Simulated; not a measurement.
# ScO6C3H3, a composed functional: a self-consistent calculation at fixed positions

Program: an electronic-structure code (development build), plane waves with its own PAW datasets. The cell is a known structure type with other elements put in, at an estimated volume. It was generated, and needn't be a real material.

## Input

Lengths are in Å, energies in eV and positions fractional. Keys for the starting density, mixing and convergence are left out.

```yaml
crystal:
  lattice:
    - [5.050518, 2.915913, 1.284225]
    - [-5.050518, 2.915913, 1.284225]
    - [0.0, -5.831836, 1.284225]
  atoms:
    - { symbol: Sc, position: [0.8458, 0.8457, 0.8458] }
    - { symbol: O, position: [0.9631, 0.5658, 0.9631] }
    - { symbol: O, position: [0.9631, 0.9631, 0.5658] }
    - { symbol: O, position: [0.5658, 0.9631, 0.9631] }
    - { symbol: O, position: [0.2575, 0.514, 0.2575] }
    - { symbol: O, position: [0.2575, 0.2575, 0.514] }
    - { symbol: O, position: [0.514, 0.2575, 0.2575] }
    - { symbol: C, position: [0.2319, 0.6942, 0.2319] }
    - { symbol: C, position: [0.2319, 0.2319, 0.6942] }
    - { symbol: C, position: [0.6942, 0.2319, 0.2319] }
    - { symbol: H, position: [0.468779, 0.984352, 0.468779] }
    - { symbol: H, position: [0.468779, 0.468779, 0.984351] }
    - { symbol: H, position: [0.984352, 0.468779, 0.468779] }
kpoints:
  mp_grid: { grid: [5, 5, 5], shift: [0.0, 0.0, 0.0] }
magnetization:
  spin_polarized: false
scf:
  occupations: { method: fermi_dirac, width: 0.0285 }
  lower_state_search: "off"
hamiltonian:
  pseudopotentials: { kind: paw }
  xc: { exchange: r2scan, correlation: pbe }
basis:
  ecutwfc: 500
```

## Result

- Free energy: -6357.2129 eV per cell, -489.0164 eV per atom (its zero depends on the PAW datasets)
- Energy extrapolated to zero smearing: -6357.2129 eV per cell
- Valence electrons: 62
- k-points at the start of the run: 39
- Spin: not polarised

Electrons near each atom are the smooth valence density's integral over a sphere (radii in Å: Sc 1.40, O 0.95, C 1.06, H 0.66). The spheres may overlap, only waves up to 11 Å⁻¹ are summed, and the values aren't ionic charges.

| Atom | Electrons |
|---|---|
| Sc 1 | 9.14 |
| O 2 | 6.14 |
| O 3 | 6.14 |
| O 4 | 6.14 |
| O 5 | 6.11 |
| O 6 | 6.11 |
| O 7 | 6.11 |
| C 8 | 6.23 |
| C 9 | 6.23 |
| C 10 | 6.23 |
| H 11 | 0.99 |
| H 12 | 0.99 |
| H 13 | 0.99 |

Long-wave Fourier components of the smooth valence density, as its integral over the cell times exp(-iG·r), in electrons:

| h k l | d, Å | Re | Im |
|---|---|---|---|
| 0 1 -1 | 5.051 | 6.46 | 0.01 |
| 1 -1 0 | 5.051 | 6.46 | -0.01 |
| 1 0 -1 | 5.051 | 6.46 | 0.00 |
| 1 0 0 | 3.526 | 2.58 | -2.19 |
| 0 0 1 | 3.526 | 2.58 | -2.19 |
| 0 1 0 | 3.526 | 2.58 | -2.19 |
| 1 -2 1 | 2.916 | -7.53 | -1.12 |
| 2 -1 -1 | 2.916 | -7.53 | 1.11 |
| 1 1 -2 | 2.916 | -7.53 | -1.11 |
| 1 -1 1 | 2.891 | -10.8 | 11.9 |
| 1 1 -1 | 2.891 | -10.8 | 11.9 |
| 1 -1 -1 | 2.891 | -10.8 | -11.9 |
| 0 2 -2 | 2.525 | 14.1 | 0.01 |
| 2 -2 0 | 2.525 | 14.1 | -0.01 |

This state isn't known to be the ground state.
